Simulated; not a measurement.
# NiSe, PBE +U with spin-orbit coupling: a self-consistent calculation at fixed positions

Program: an electronic-structure code (development build), plane waves with its own PAW datasets. The cell is a known structure type with other elements put in, at an estimated volume, with no exact symmetry. It was generated, and needn't be a real material.

## Input

Lengths are in Å, energies in eV and positions fractional. Keys for the starting density, mixing and convergence are left out.

```yaml
crystal:
  lattice:
    - [0.0, 2.56649823, 2.56649823]
    - [2.56649823, 0.0, 2.56649823]
    - [2.56649823, 2.56649823, 0.0]
  atoms:
    - { symbol: Ni, position: [0.013748611, 0.972723741, 0.008681304] }
    - { symbol: Se, position: [0.502544522, 0.500141679, 0.496626502] }
kpoints:
  mp_grid: { grid: [6, 6, 6], shift: [0.0, 0.0, 0.0] }
magnetization:
  noncollinear: true
  spin_orbit: true
scf:
  occupations: { method: fermi_dirac }
hamiltonian:
  pseudopotentials: { kind: paw_fr }
  xc: pbe
  hubbard:
    projectors: all-electron-ortho-atomic
    sites: [{ species: Ni, l: d, u: 6.99, j: 0.38 }]
basis:
  ecutwfc: 420
```

## Result

- Free energy: -11306.6286 eV per cell, -5653.3143 eV per atom (its zero depends on the PAW datasets)
- Energy extrapolated to zero smearing: -11306.6025 eV per cell
- Valence electrons: 34
- k-points at the start of the run: 112
- Spin: spinor wavefunctions, with every site's spin moment under 0.01 μB

Electrons near each atom are the smooth valence density's integral over a sphere (radii in Å: Ni 1.38, Se 1.40). The spheres may overlap, only waves up to 11 Å⁻¹ are summed, and the values aren't ionic charges.

| Atom | Electrons |
|---|---|
| Ni 1 | 17.52 |
| Se 2 | 15.03 |

Eigenvalues of the Hubbard occupation matrices (spin and orbital together):

- Ni 1 3d: 0.61 0.61 0.89 0.89 0.98 0.98 0.99 0.99 0.99 0.99

Long-wave Fourier components of the smooth valence density, as its integral over the cell times exp(-iG·r), in electrons:

| h k l | d, Å | Re | Im |
|---|---|---|---|
| 0 0 1 | 2.963 | 2.79 | -0.97 |
| 0 1 0 | 2.963 | 2.62 | 2.34 |
| 1 0 0 | 2.963 | 2.76 | -1.00 |
| 1 1 1 | 2.963 | 2.81 | 0.37 |
| 0 1 1 | 2.567 | 22.1 | 1.67 |
| 1 0 1 | 2.567 | 22.1 | -1.73 |
| 1 1 0 | 2.567 | 22.2 | 0.91 |
| 0 1 -1 | 1.815 | 16.5 | 2.02 |
| 1 0 -1 | 1.815 | 16.7 | -0.57 |
| 1 1 2 | 1.815 | 16.7 | -0.06 |
| 1 -1 0 | 1.815 | 16.4 | -2.58 |
| 1 2 1 | 1.815 | 16.5 | 1.97 |
| 2 1 1 | 1.815 | 16.7 | -0.62 |
| 0 1 2 | 1.548 | 2.34 | 0.25 |

A later search on this cell and these settings reached a state 390 meV per atom lower, so the state above isn't the ground state.
